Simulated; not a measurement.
# Pb3Ho, PBE: a self-consistent calculation at fixed positions

Program: an electronic-structure code (development build), plane waves with its own PAW datasets. The cell is disordered. It was generated, and needn't be a real material.

## Input

Lengths are in Å, energies in eV and positions fractional. Keys for the starting density, mixing and convergence are left out.

```yaml
crystal:
  lattice:
    - [5.813989, 0.595226, 0.544447]
    - [-0.526172, 4.847803, -0.288971]
    - [0.207933, -0.544469, 4.451948]
  atoms:
    - { symbol: Pb, position: [0.775031, 0.609078, 0.758508] }
    - { symbol: Pb, position: [0.287835, 0.608949, 0.621637] }
    - { symbol: Pb, position: [0.462008, 0.986593, 0.198947] }
    - { symbol: Ho, position: [0.975851, 0.187021, 0.141617] }
kpoints:
  mp_grid: { grid: [3, 4, 4], shift: [0.5, 0.5, 0.5] }
magnetization:
  spin_polarized: false
scf:
  occupations: { method: fermi_dirac }
  lower_state_search: "off"
hamiltonian:
  pseudopotentials: { kind: paw }
  xc: pbe
basis:
  ecutwfc: 420
```

## Result

- Free energy: -47036.1596 eV per cell, -11759.0399 eV per atom (its zero depends on the PAW datasets)
- Energy extrapolated to zero smearing: -47035.7872 eV per cell
- Valence electrons: 63
- k-points at the start of the run: 24
- Spin: not polarised

Electrons near each atom are the smooth valence density's integral over a sphere (radii in Å: Pb 1.40, Ho 1.40). The spheres may overlap, only waves up to 11 Å⁻¹ are summed, and the values aren't ionic charges.

| Atom | Electrons |
|---|---|
| Pb 1 | 12.16 |
| Pb 2 | 12.11 |
| Pb 3 | 12.13 |
| Ho 4 | 18.93 |

Long-wave Fourier components of the smooth valence density, as its integral over the cell times exp(-iG·r), in electrons:

| h k l | d, Å | Re | Im |
|---|---|---|---|
| 1 0 0 | 5.823 | 5.81 | 0.23 |
| 0 1 0 | 4.801 | 0.72 | -1.44 |
| 0 0 1 | 4.378 | 6.84 | -5.34 |
| 1 0 1 | 3.732 | 5.32 | 4.16 |
| 1 1 0 | 3.726 | -0.14 | -16.6 |
| 1 -1 0 | 3.683 | -4.58 | 13.7 |
| 0 1 -1 | 3.580 | 30.6 | 12.2 |
| 1 0 -1 | 3.306 | 10.7 | 10.5 |
| 1 -1 1 | 3.186 | 13.7 | 9.08 |
| 0 1 1 | 2.974 | -7.48 | -31.5 |
| 1 1 -1 | 2.929 | 7.05 | -11.1 |
| 2 0 0 | 2.911 | 5.68 | 12.8 |
| 1 1 1 | 2.754 | -10.9 | -11.1 |
| 2 0 1 | 2.578 | 14.3 | -22.8 |

This state isn't known to be the ground state.
